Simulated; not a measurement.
# Sc2Cd4O8, r2SCAN: a self-consistent calculation at fixed positions

Program: an electronic-structure code (development build), plane waves with its own PAW datasets. The cell is a known structure type with other elements put in, at an estimated volume. It was generated, and needn't be a real material.

## Input

Lengths are in Å, energies in eV and positions fractional. Keys for the starting density, mixing and convergence are left out.

```yaml
crystal:
  lattice:
    - [5.234408, 0.0, 0.0]
    - [-2.617204, 4.533133, 0.0]
    - [0.0, 0.0, 8.794486]
  atoms:
    - { symbol: Sc, position: [0.0, 0.0, 0.25] }
    - { symbol: Sc, position: [0.0, 0.0, 0.75] }
    - { symbol: Cd, position: [0.33333, 0.66667, 0.046] }
    - { symbol: Cd, position: [0.66667, 0.33333, 0.546] }
    - { symbol: Cd, position: [0.33333, 0.66667, 0.454] }
    - { symbol: Cd, position: [0.66667, 0.33333, 0.954] }
    - { symbol: O, position: [0.33333, 0.66667, 0.25] }
    - { symbol: O, position: [0.66667, 0.33333, 0.75] }
    - { symbol: O, position: [0.647, 0.0, 0.0] }
    - { symbol: O, position: [0.647, 0.647, 0.5] }
    - { symbol: O, position: [0.0, 0.647, 0.0] }
    - { symbol: O, position: [0.353, 0.0, 0.5] }
    - { symbol: O, position: [0.353, 0.353, 0.0] }
    - { symbol: O, position: [0.0, 0.353, 0.5] }
kpoints:
  mp_grid: { grid: [4, 4, 2], shift: [0.0, 0.0, 0.0] }
magnetization:
  spin_polarized: false
scf:
  occupations: { method: fermi_dirac, width: 0.0131 }
  lower_state_search: "off"
hamiltonian:
  pseudopotentials: { kind: paw }
  xc: r2scan
basis:
  ecutwfc: 500
```

## Result

- Free energy: -41868.9661 eV per cell, -2990.6404 eV per atom (its zero depends on the PAW datasets)
- Energy extrapolated to zero smearing: -41868.9652 eV per cell
- Valence electrons: 150
- k-points at the start of the run: 8
- Spin: not polarised

Electrons near each atom are the smooth valence density's integral over a sphere (radii in Å: Sc 1.40, Cd 1.40, O 0.95). The spheres may overlap, only waves up to 11 Å⁻¹ are summed, and the values aren't ionic charges.

| Atom | Electrons |
|---|---|
| Sc 1 | 8.94 |
| Sc 2 | 8.94 |
| Cd 3 | 21.31 |
| Cd 4 | 21.31 |
| Cd 5 | 21.31 |
| Cd 6 | 21.31 |
| O 7 | 5.90 |
| O 8 | 5.90 |
| O 9 | 5.98 |
| O 10 | 5.98 |
| O 11 | 5.98 |
| O 12 | 5.98 |
| O 13 | 5.98 |
| O 14 | 5.98 |

Long-wave Fourier components of the smooth valence density, as its integral over the cell times exp(-iG·r), in electrons:

| h k l | d, Å | Re | Im |
|---|---|---|---|
| 1 0 0 | 4.533 | -24.4 | 0.00 |
| 1 -1 0 | 4.533 | -24.4 | 0.00 |
| 0 1 0 | 4.533 | -24.4 | 0.00 |
| 0 0 2 | 4.397 | 60.4 | 0.00 |
| 1 0 1 | 4.029 | -24.6 | 0.00 |
| 1 0 -1 | 4.029 | 24.6 | 0.00 |
| 1 -1 1 | 4.029 | 24.6 | 0.00 |
| 1 -1 -1 | 4.029 | -24.6 | 0.00 |
| 0 1 1 | 4.029 | 24.6 | 0.00 |
| 0 1 -1 | 4.029 | -24.6 | 0.00 |
| 0 1 2 | 3.156 | -33.1 | 0.00 |
| 0 1 -2 | 3.156 | -33.1 | 0.00 |
| 1 0 2 | 3.156 | -33.1 | 0.00 |
| 1 0 -2 | 3.156 | -33.1 | 0.00 |

This state isn't known to be the ground state.
